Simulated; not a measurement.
# Ni2In4Pr2, PBE: a self-consistent calculation at fixed positions

Program: an electronic-structure code (development build), plane waves with its own PAW datasets. The cell is a known structure type with other elements put in, at an estimated volume. It was generated, and needn't be a real material.

## Input

Lengths are in Å, energies in eV and positions fractional. Keys for the starting density, mixing and convergence are left out.

```yaml
crystal:
  lattice:
    - [4.524888, 0.0, 0.0]
    - [2.262444, -9.479382, 0.0]
    - [0.0, 0.0, -4.461203]
  atoms:
    - { symbol: Ni, position: [0.416, 0.168, 0.5] }
    - { symbol: Ni, position: [0.584, 0.832, 0.5] }
    - { symbol: In, position: [0.0, 0.0, 0.5] }
    - { symbol: Pr, position: [0.136, 0.728, 0.0] }
    - { symbol: Pr, position: [0.864, 0.272, 0.0] }
    - { symbol: In, position: [0.288, 0.424, 0.5] }
    - { symbol: In, position: [0.712, 0.576, 0.5] }
    - { symbol: In, position: [0.5, 0.0, 0.0] }
kpoints:
  mp_grid: { grid: [4, 2, 4], shift: [0.0, 0.0, 0.0] }
magnetization:
  spin_polarized: false
scf:
  occupations: { method: fermi_dirac }
  lower_state_search: "off"
hamiltonian:
  pseudopotentials: { kind: paw }
  xc: pbe
basis:
  ecutwfc: 420
```

## Result

- Free energy: -47941.2269 eV per cell, -5992.6534 eV per atom (its zero depends on the PAW datasets)
- Energy extrapolated to zero smearing: -47940.6708 eV per cell
- Valence electrons: 114
- k-points at the start of the run: 18
- Spin: not polarised

Electrons near each atom are the smooth valence density's integral over a sphere (radii in Å: Ni 1.38, In 1.40, Pr 1.40). The spheres may overlap, only waves up to 11 Å⁻¹ are summed, and the values aren't ionic charges.

| Atom | Electrons |
|---|---|
| Ni 1 | 17.55 |
| Ni 2 | 17.55 |
| In 3 | 11.54 |
| Pr 4 | 10.31 |
| Pr 5 | 10.31 |
| In 6 | 11.66 |
| In 7 | 11.66 |
| In 8 | 11.55 |

Long-wave Fourier components of the smooth valence density, as the integral over the cell of the density times exp(-iG·r), in electrons:

| h k l | d, Å | Re | Im |
|---|---|---|---|
| 0 1 0 | 9.479 | 16.7 | 0.00 |
| 0 2 0 | 4.740 | -1.49 | 0.00 |
| 0 0 1 | 4.461 | -34.4 | 0.00 |
| 1 0 0 | 4.401 | -20.8 | 0.00 |
| 1 1 0 | 4.401 | -20.8 | 0.00 |
| 0 1 1 | 4.037 | -0.54 | 0.00 |
| 0 1 -1 | 4.037 | -0.54 | 0.00 |
| 1 2 0 | 3.679 | 0.17 | 0.00 |
| 1 -1 0 | 3.679 | 0.17 | 0.00 |
| 0 2 1 | 3.248 | -6.60 | 0.00 |
| 0 2 -1 | 3.248 | -6.60 | 0.00 |
| 0 3 0 | 3.160 | -9.66 | 0.00 |
| 1 0 1 | 3.133 | 19.7 | 0.00 |
| 1 0 -1 | 3.133 | 19.7 | 0.00 |

This state isn't known to be the ground state. Spin polarisation was switched off, and a magnetic state may lie much lower.
